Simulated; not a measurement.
# SnOYb3, r2SCAN: a self-consistent calculation at fixed positions

Program: an electronic-structure code (development build), plane waves with its own PAW datasets. The cell matches entry 1535981 of the Crystallography Open Database, at 0.972 times its volume per atom.

## Input

Lengths are in Å, energies in eV and positions fractional. Keys for the starting density, mixing and convergence are left out.

```yaml
crystal:
  lattice:
    - [4.7915743, 0.0, 0.0]
    - [0.0, 4.7915743, 0.0]
    - [0.0, 0.0, 4.7915743]
  atoms:
    - { symbol: Sn, position: [0.0, 0.0, 0.0] }
    - { symbol: O, position: [0.5, 0.5, 0.5] }
    - { symbol: Yb, position: [0.0, 0.5, 0.5] }
    - { symbol: Yb, position: [0.5, 0.0, 0.5] }
    - { symbol: Yb, position: [0.5, 0.5, 0.0] }
kpoints:
  mp_grid: { grid: [4, 4, 4], shift: [0.0, 0.0, 0.0] }
magnetization:
  spin_polarized: false
scf:
  occupations: { method: fermi_dirac }
  lower_state_search: standard
hamiltonian:
  pseudopotentials: { kind: paw }
  xc: r2scan
basis:
  ecutwfc: 500
```

## Result

- Free energy: -48031.0347 eV per cell, -9606.2069 eV per atom (its zero depends on the PAW datasets)
- Energy extrapolated to zero smearing: -48030.9601 eV per cell
- Valence electrons: 92
- k-points at the start of the run: 10
- Spin: not polarised

Electrons near each atom are the smooth valence density's integral over a sphere (radii in Å: Sn 1.40, O 0.95, Yb 1.40). The spheres may overlap, only waves up to 11 Å⁻¹ are summed, and the values aren't ionic charges.

| Atom | Electrons |
|---|---|
| Sn 1 | 12.35 |
| O 2 | 5.72 |
| Yb 3 | 22.13 |
| Yb 4 | 22.13 |
| Yb 5 | 22.13 |

Long-wave Fourier components of the smooth valence density, as its integral over the cell times exp(-iG·r), in electrons:

| h k l | d, Å | Re | Im |
|---|---|---|---|
| 0 0 1 | 4.792 | -14.4 | 0.00 |
| 0 1 0 | 4.792 | -14.4 | 0.00 |
| 1 0 0 | 4.792 | -14.4 | 0.00 |
| 0 1 1 | 3.388 | -3.73 | 0.00 |
| 0 1 -1 | 3.388 | -3.73 | 0.00 |
| 1 0 1 | 3.388 | -3.73 | 0.00 |
| 1 0 -1 | 3.388 | -3.73 | 0.00 |
| 1 1 0 | 3.388 | -3.73 | 0.00 |
| 1 -1 0 | 3.388 | -3.73 | 0.00 |
| 1 1 1 | 2.766 | 50.3 | 0.00 |
| 1 1 -1 | 2.766 | 50.3 | 0.00 |
| 1 -1 1 | 2.766 | 50.3 | 0.00 |
| 1 -1 -1 | 2.766 | 50.3 | 0.00 |
| 0 0 2 | 2.396 | 52.7 | 0.00 |

This state isn't known to be the ground state.
